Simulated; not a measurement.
# Sr2CuO3, PBE: a self-consistent calculation at fixed positions

Program: an electronic-structure code (development build), plane waves with its own PAW datasets. The cell is strained, with displaced atoms. It was generated, and needn't be a real material.

## Input

Lengths are in Å, energies in eV and positions fractional. Keys for the starting density, mixing and convergence are left out.

```yaml
crystal:
  lattice:
    - [0.000137, 0.003081, 3.524163]
    - [-0.003633, -3.873192, -0.003458]
    - [6.371058, 1.940947, -1.760103]
  atoms:
    - { symbol: Sr, position: [0.363989, 0.850197, 0.701398] }
    - { symbol: Sr, position: [0.655304, 0.157412, 0.300742] }
    - { symbol: Cu, position: [0.987989, 0.512168, 0.999901] }
    - { symbol: O, position: [0.161922, 0.658924, 0.309256] }
    - { symbol: O, position: [0.818902, 0.332451, 0.68712] }
    - { symbol: O, position: [0.997929, 0.0055, 0.002551] }
kpoints:
  mp_grid: { grid: [5, 5, 3], shift: [0.5, 0.0, 0.0] }
magnetization:
  spin_polarized: true
scf:
  occupations: { method: gaussian, width: 0.1243 }
hamiltonian:
  pseudopotentials: { kind: paw }
  xc: pbe
basis:
  ecutwfc: 420
```

## Result

- Free energy: -15420.8448 eV per cell, -2570.1408 eV per atom (its zero depends on the PAW datasets)
- Energy extrapolated to zero smearing: -15420.8380 eV per cell
- Valence electrons: 57
- k-points at the start of the run: 38
- Spin: collinear
- Total spin moment of the cell: about 0.2 μB

Electrons near each atom are the smooth valence density's integral over a sphere (radii in Å: Sr 1.40, Cu 1.40, O 0.95). The spheres may overlap, only waves up to 11 Å⁻¹ are summed, and the values aren't ionic charges. The spin moments are the program's own, from other spheres that don't overlap.

| Atom | Electrons | Spin moment, μB |
|---|---|---|
| Sr 1 | 8.16 | 0.00 |
| Sr 2 | 8.16 | 0.00 |
| Cu 3 | 19.10 | 0.11 |
| O 4 | 5.63 | 0.02 |
| O 5 | 5.64 | 0.02 |
| O 6 | 5.67 | 0.03 |

Long-wave Fourier components of the smooth valence density, as its integral over the cell times exp(-iG·r), in electrons:

| h k l | d, Å | Re | Im |
|---|---|---|---|
| 0 0 1 | 6.369 | 14.1 | -0.10 |
| 0 1 -1 | 3.708 | -9.55 | 0.90 |
| 0 1 0 | 3.704 | -9.18 | 0.71 |
| 1 0 0 | 3.397 | 18.1 | 1.89 |
| 1 0 -1 | 3.397 | 20.2 | 1.92 |
| 0 0 2 | 3.185 | 4.49 | -0.17 |
| 0 1 -2 | 2.864 | -9.48 | 1.21 |
| 0 1 1 | 2.859 | -9.44 | 1.45 |
| 1 0 1 | 2.712 | 17.3 | -0.08 |
| 1 0 -2 | 2.712 | 17.7 | 0.54 |
| 1 -1 0 | 2.609 | -25.2 | -1.85 |
| 1 1 -1 | 2.604 | -25.2 | -0.02 |
| 1 -1 1 | 2.415 | -3.95 | -1.78 |
| 1 -1 -1 | 2.413 | -4.05 | -1.72 |

This state isn't known to be the ground state.
